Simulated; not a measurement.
# Cu2Sn2, r2SCAN: a self-consistent calculation at fixed positions

Program: an electronic-structure code (development build), plane waves with its own PAW datasets. The cell is a known structure type with other elements put in, at an estimated volume. It was generated, and needn't be a real material.

## Input

Lengths are in Å, energies in eV and positions fractional. Keys for the starting density, mixing and convergence are left out.

```yaml
crystal:
  lattice:
    - [2.899687, 0.0, 0.0]
    - [0.0, 3.760239, 0.0]
    - [0.0, 0.0, 6.416726]
  atoms:
    - { symbol: Cu, position: [0.0, 0.5, 0.449] }
    - { symbol: Cu, position: [0.5, 0.0, 0.551] }
    - { symbol: Sn, position: [0.0, 0.0, 0.223] }
    - { symbol: Sn, position: [0.5, 0.5, 0.777] }
kpoints:
  mp_grid: { grid: [6, 5, 3], shift: [0.5, 0.5, 0.0] }
magnetization:
  spin_polarized: false
scf:
  occupations: { method: methfessel_paxton, width: 0.023 }
  lower_state_search: "off"
hamiltonian:
  pseudopotentials: { kind: paw }
  xc: r2scan
basis:
  ecutwfc: 500
```

## Result

- Free energy: -25337.3981 eV per cell, -6334.3495 eV per atom (its zero depends on the PAW datasets)
- Energy extrapolated to zero smearing: -25337.3980 eV per cell
- Valence electrons: 66
- k-points at the start of the run: 18
- Spin: not polarised

Electrons near each atom are the smooth valence density's integral over a sphere (radii in Å: Cu 1.40, Sn 1.40). The spheres may overlap, only waves up to 11 Å⁻¹ are summed, and the values aren't ionic charges.

| Atom | Electrons |
|---|---|
| Cu 1 | 19.19 |
| Cu 2 | 19.19 |
| Sn 3 | 12.54 |
| Sn 4 | 12.54 |

Long-wave Fourier components of the smooth valence density, as its integral over the cell times exp(-iG·r), in electrons:

| h k l | d, Å | Re | Im |
|---|---|---|---|
| 0 0 1 | 6.417 | -29.6 | 0.00 |
| 0 1 1 | 3.244 | 0.00 | -7.58 |
| 0 1 -1 | 3.244 | 0.00 | 7.58 |
| 0 0 2 | 3.208 | 7.79 | 0.00 |
| 1 0 1 | 2.642 | 0.00 | -22.9 |
| 1 0 -1 | 2.642 | 0.00 | 22.9 |
| 0 1 2 | 2.441 | 0.00 | -20.0 |
| 0 1 -2 | 2.441 | 0.00 | 20.0 |
| 1 1 0 | 2.296 | -12.8 | 0.00 |
| 1 -1 0 | 2.296 | -12.8 | 0.00 |
| 1 1 1 | 2.162 | 24.8 | 0.00 |
| 1 1 -1 | 2.162 | 24.8 | 0.00 |
| 1 -1 1 | 2.162 | 24.8 | 0.00 |
| 1 -1 -1 | 2.162 | 24.8 | 0.00 |

This state isn't known to be the ground state.
